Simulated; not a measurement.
# Al2Au4O8, a composed functional: a self-consistent calculation at fixed positions

Program: an electronic-structure code (development build), plane waves with its own PAW datasets. The cell is a known structure type with other elements put in, at an estimated volume, with no exact symmetry. It was generated, and needn't be a real material.

## Input

Lengths are in Å, energies in eV and positions fractional. Keys for the starting density, mixing and convergence are left out.

```yaml
crystal:
  lattice:
    - [0.07405925, 5.91634964, -0.03587206]
    - [5.9551472, 0.07405925, -0.00291944]
    - [3.016931, 3.02380063, -4.76949079]
  atoms:
    - { symbol: Al, position: [0.381224, 0.140789, 0.728605] }
    - { symbol: Al, position: [0.61126, 0.867578, 0.289004] }
    - { symbol: Au, position: [0.51455, 0.478741, 0.994779] }
    - { symbol: Au, position: [0.99387, 0.472458, 0.516489] }
    - { symbol: Au, position: [0.032237, 0.487436, 0.016282] }
    - { symbol: Au, position: [0.017326, 0.984589, 0.485133] }
    - { symbol: O, position: [0.332809, 0.501409, 0.32111] }
    - { symbol: O, position: [0.97205, 0.302879, 0.845451] }
    - { symbol: O, position: [0.820752, 0.219413, 0.33132] }
    - { symbol: O, position: [0.648448, 0.824915, 0.885479] }
    - { symbol: O, position: [0.687463, 0.528015, 0.655857] }
    - { symbol: O, position: [0.026539, 0.724016, 0.150274] }
    - { symbol: O, position: [0.182028, 0.829503, 0.660655] }
    - { symbol: O, position: [0.304613, 0.139732, 0.162997] }
kpoints:
  mp_grid: { grid: [4, 4, 4], shift: [0.0, 0.5, 0.5] }
magnetization:
  spin_polarized: false
scf:
  occupations: { method: fermi_dirac }
  lower_state_search: "off"
hamiltonian:
  pseudopotentials: { kind: paw }
  xc: { exchange: { slater: 0.9, rpbe: 0.1 }, correlation: lyp }
basis:
  ecutwfc: 420
```

## Result

- Free energy: -56575.7504 eV per cell, -4041.1250 eV per atom (its zero depends on the PAW datasets)
- Energy extrapolated to zero smearing: -56575.6661 eV per cell
- Valence electrons: 130
- k-points at the start of the run: 32
- Spin: not polarised

Electrons near each atom are the smooth valence density's integral over a sphere (radii in Å: Al 1.40, Au 1.40, O 0.95). The spheres may overlap, only waves up to 11 Å⁻¹ are summed, and the values aren't ionic charges.

| Atom | Electrons |
|---|---|
| Al 1 | 1.54 |
| Al 2 | 1.53 |
| Au 3 | 19.23 |
| Au 4 | 19.84 |
| Au 5 | 19.15 |
| Au 6 | 19.28 |
| O 7 | 5.91 |
| O 8 | 5.77 |
| O 9 | 5.96 |
| O 10 | 5.62 |
| O 11 | 6.09 |
| O 12 | 5.63 |
| O 13 | 5.84 |
| O 14 | 5.97 |

Long-wave Fourier components of the smooth valence density, as its integral over the cell times exp(-iG·r), in electrons:

| h k l | d, Å | Re | Im |
|---|---|---|---|
| 1 0 1 | 5.048 | -35.4 | -2.40 |
| 0 1 1 | 5.047 | -30.9 | -3.27 |
| 0 1 0 | 5.043 | -32.7 | -3.19 |
| 1 0 0 | 4.994 | 33.8 | -3.28 |
| 0 0 1 | 4.750 | 1.80 | -2.33 |
| 1 1 1 | 4.249 | 1.51 | 3.64 |
| 1 -1 0 | 4.145 | -1.10 | -1.27 |
| 1 1 2 | 3.182 | -1.81 | 7.12 |
| 1 1 0 | 3.153 | 2.21 | -4.83 |
| 1 -1 1 | 3.135 | 2.16 | 2.16 |
| 1 -1 -1 | 3.111 | 1.56 | 4.23 |
| 0 2 1 | 2.977 | -19.1 | -0.64 |
| 2 0 1 | 2.957 | 19.6 | -5.46 |
| 1 0 2 | 2.806 | 10.4 | -3.75 |

This state isn't known to be the ground state.
